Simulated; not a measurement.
# Rb2Cr2Zn2Te6, r2SCAN with spin-orbit coupling: a self-consistent calculation at fixed positions

Program: an electronic-structure code (development build), plane waves with its own PAW datasets. The cell is a known structure type with other elements put in, then strained and with its atoms displaced. It was generated, and needn't be a real material.

## Input

Lengths are in Å, energies in eV and positions fractional. Keys for the starting density, mixing and convergence are left out.

```yaml
crystal:
  lattice:
    - [4.184883, -0.010188, -0.075255]
    - [2.111597, -7.783823, -0.044182]
    - [0.199679, -0.00925, -10.878594]
  atoms:
    - { symbol: Rb, position: [0.70603, 0.512588, 0.751724] }
    - { symbol: Rb, position: [0.312156, 0.474333, 0.25545] }
    - { symbol: Cr, position: [0.027103, 0.001097, 0.995498] }
    - { symbol: Cr, position: [0.990704, 0.999332, 0.487149] }
    - { symbol: Zn, position: [0.454273, 0.07869, 0.74162] }
    - { symbol: Zn, position: [0.515228, 0.924961, 0.236587] }
    - { symbol: Te, position: [0.372722, 0.260348, 0.948897] }
    - { symbol: Te, position: [0.610069, 0.751508, 0.423878] }
    - { symbol: Te, position: [0.590749, 0.749377, 0.063919] }
    - { symbol: Te, position: [0.355048, 0.226535, 0.585379] }
    - { symbol: Te, position: [0.060341, 0.894709, 0.749224] }
    - { symbol: Te, position: [0.975293, 0.128553, 0.250091] }
kpoints:
  mp_grid: { grid: [5, 3, 2], shift: [0.5, 0.5, 0.5] }
magnetization:
  noncollinear: true
  spin_orbit: true
scf:
  occupations: { method: gaussian, width: 0.104 }
hamiltonian:
  pseudopotentials: { kind: paw_fr }
  xc: r2scan
basis:
  ecutwfc: 500
```

## Result

- Free energy: -61858.0467 eV per cell, -5154.8372 eV per atom (its zero depends on the PAW datasets)
- Energy extrapolated to zero smearing: -61858.0011 eV per cell
- Valence electrons: 166
- k-points at the start of the run: 15
- Spin: spinor wavefunctions, with every site's spin moment under 0.01 μB

Electrons near each atom are the smooth valence density's integral over a sphere (radii in Å: Rb 1.40, Cr 1.40, Zn 1.40, Te 1.40). The spheres may overlap, only waves up to 11 Å⁻¹ are summed, and the values aren't ionic charges.

| Atom | Electrons |
|---|---|
| Rb 1 | 7.48 |
| Rb 2 | 7.49 |
| Cr 3 | 12.83 |
| Cr 4 | 12.84 |
| Zn 5 | 12.02 |
| Zn 6 | 11.71 |
| Te 7 | 14.15 |
| Te 8 | 14.22 |
| Te 9 | 14.26 |
| Te 10 | 14.50 |
| Te 11 | 14.28 |
| Te 12 | 14.26 |

Long-wave Fourier components of the smooth valence density, as its integral over the cell times exp(-iG·r), in electrons:

| h k l | d, Å | Re | Im |
|---|---|---|---|
| 0 0 1 | 10.873 | 2.00 | -1.05 |
| 0 1 0 | 7.779 | 53.4 | -2.30 |
| 0 1 1 | 6.331 | 10.7 | 0.93 |
| 0 1 -1 | 6.322 | -15.4 | -1.61 |
| 0 0 2 | 5.437 | -2.85 | -2.15 |
| 0 1 2 | 4.459 | -5.11 | -0.48 |
| 0 1 -2 | 4.453 | 3.21 | 4.48 |
| 1 1 0 | 4.044 | -5.69 | -11.1 |
| 1 0 0 | 4.034 | -12.6 | -9.24 |
| 0 2 0 | 3.889 | -0.19 | -1.47 |
| 1 1 1 | 3.835 | -16.4 | -2.16 |
| 1 0 1 | 3.826 | 9.40 | -1.39 |
| 1 1 -1 | 3.747 | 19.6 | -0.08 |
| 1 0 -1 | 3.740 | -15.2 | -4.11 |

A later search on this cell and these settings reached a state 463 meV per atom lower, so the state above isn't the ground state.
